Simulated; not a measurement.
# S2Si2Zr2, a composed functional: a self-consistent calculation at fixed positions

Program: an electronic-structure code (development build), plane waves with its own PAW datasets. The cell is strained, with displaced atoms. It was generated, and needn't be a real material.

## Input

Lengths are in Å, energies in eV and positions fractional. Keys for the starting density, mixing and convergence are left out.

```yaml
crystal:
  lattice:
    - [3.489414, 0.07011, -0.013604]
    - [0.07011, 3.715925, -0.003489]
    - [-0.030919, -0.007931, 7.687674]
  atoms:
    - { symbol: S, position: [0.996956, 0.478798, 0.636633] }
    - { symbol: S, position: [0.501268, 0.925989, 0.372454] }
    - { symbol: Si, position: [0.915198, 0.004938, 0.009434] }
    - { symbol: Si, position: [0.493709, 0.566364, 0.011681] }
    - { symbol: Zr, position: [0.02223, 0.551066, 0.266939] }
    - { symbol: Zr, position: [0.542105, 0.010161, 0.718695] }
kpoints:
  mp_grid: { grid: [3, 3, 1], shift: [0, 0, 0] }
magnetization:
  spin_polarized: false
scf:
  occupations: { method: cold, width: 0.2313 }
hamiltonian:
  pseudopotentials: { kind: paw }
  xc:
    exchange: pbe
    correlation: pbe
    exx: { coeff: 0.261, omega: 0.152 }
basis:
  ecutwfc: 420
```

## Result

The hybrid ran on the mesh above. Its free energy and density were then corrected to a 5×5×3 mesh, by adding the change that a PBE run showed between the two meshes.

- Free energy: -11456.1970 eV per cell, -1909.3662 eV per atom (its zero depends on the PAW datasets)
- Valence electrons: 44
- k-points at the start of the run: 5
- Spin: not polarised

Electrons near each atom are the smooth valence density's integral over a sphere (radii in Å: S 1.32, Si 1.40, Zr 1.40). The spheres may overlap, only waves up to 11 Å⁻¹ are summed, and the values aren't ionic charges.

| Atom | Electrons |
|---|---|
| S 1 | 5.57 |
| S 2 | 5.66 |
| Si 3 | 3.75 |
| Si 4 | 3.77 |
| Zr 5 | 10.34 |
| Zr 6 | 10.11 |

Long-wave Fourier components of the smooth valence density, as its integral over the cell times exp(-iG·r), in electrons:

| h k l | d, Å | Re | Im |
|---|---|---|---|
| 0 0 1 | 7.688 | -3.65 | -0.40 |
| 0 0 2 | 3.844 | -11.3 | -1.75 |
| 0 1 0 | 3.714 | 0.12 | 3.74 |
| 1 0 0 | 3.487 | 0.01 | 1.73 |
| 0 1 -1 | 3.346 | -4.39 | -8.68 |
| 0 1 1 | 3.342 | 3.54 | 8.15 |
| 1 0 -1 | 3.185 | 3.03 | 8.18 |
| 1 0 1 | 3.167 | -2.03 | -7.41 |
| 0 1 -2 | 2.673 | 2.06 | -2.16 |
| 0 1 2 | 2.668 | -1.39 | 0.19 |
| 1 1 0 | 2.593 | -11.5 | 2.67 |
| 1 0 -2 | 2.593 | -1.39 | 0.97 |
| 1 0 2 | 2.573 | -0.08 | -1.32 |
| 0 0 3 | 2.562 | 8.09 | 0.03 |

This state isn't known to be the ground state.
